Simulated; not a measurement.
# GaInY3, PBE: a self-consistent calculation at fixed positions

Program: an electronic-structure code (development build), plane waves with its own PAW datasets. The cell is a known structure type with other elements put in, then strained and with its atoms displaced. It was generated, and needn't be a real material.

## Input

Lengths are in Å, energies in eV and positions fractional. Keys for the starting density, mixing and convergence are left out.

```yaml
crystal:
  lattice:
    - [5.170408, 0.12857, -0.115642]
    - [0.12857, 4.957888, 0.055923]
    - [-0.115642, 0.055923, 4.965186]
  atoms:
    - { symbol: Ga, position: [0.49444, 0.463167, 0.51039] }
    - { symbol: In, position: [0.007629, 0.98243, 0.967928] }
    - { symbol: "Y", position: [0.007882, 0.519123, 0.477709] }
    - { symbol: "Y", position: [0.500531, 0.982223, 0.580514] }
    - { symbol: "Y", position: [0.515529, 0.544187, 0.984088] }
kpoints:
  mp_grid: { grid: [4, 4, 4], shift: [0.5, 0.5, 0.5] }
magnetization:
  spin_polarized: false
scf:
  occupations: { method: fermi_dirac }
  lower_state_search: "off"
hamiltonian:
  pseudopotentials: { kind: paw }
  xc: pbe
basis:
  ecutwfc: 420
```

## Result

- Free energy: -20925.6913 eV per cell, -4185.1383 eV per atom (its zero depends on the PAW datasets)
- Energy extrapolated to zero smearing: -20925.6171 eV per cell
- Valence electrons: 59
- k-points at the start of the run: 32
- Spin: not polarised

Electrons near each atom are the smooth valence density's integral over a sphere (radii in Å: Ga 1.40, In 1.40, Y 1.40). The spheres may overlap, only waves up to 11 Å⁻¹ are summed, and the values aren't ionic charges.

| Atom | Electrons |
|---|---|
| Ga 1 | 12.95 |
| In 2 | 11.47 |
| Y 3 | 9.00 |
| Y 4 | 9.15 |
| Y 5 | 9.13 |

Long-wave Fourier components of the smooth valence density, as its integral over the cell times exp(-iG·r), in electrons:

| h k l | d, Å | Re | Im |
|---|---|---|---|
| 1 0 0 | 5.161 | -9.03 | -0.51 |
| 0 0 1 | 4.960 | -8.01 | 6.46 |
| 0 1 0 | 4.952 | -8.30 | 2.62 |
| 1 1 0 | 3.669 | 12.0 | 1.27 |
| 1 0 -1 | 3.663 | 11.8 | 4.39 |
| 0 1 1 | 3.548 | 12.5 | 7.86 |
| 1 0 1 | 3.496 | 11.5 | -2.55 |
| 1 -1 0 | 3.485 | 12.1 | -1.90 |
| 0 1 -1 | 3.463 | 13.2 | -0.66 |
| 1 1 -1 | 2.971 | 12.5 | -4.97 |
| 1 1 1 | 2.929 | 13.0 | -3.36 |
| 1 -1 -1 | 2.919 | 12.8 | 0.54 |
| 1 -1 1 | 2.788 | 11.8 | 2.11 |
| 2 0 0 | 2.581 | 27.5 | -1.29 |

This state isn't known to be the ground state.
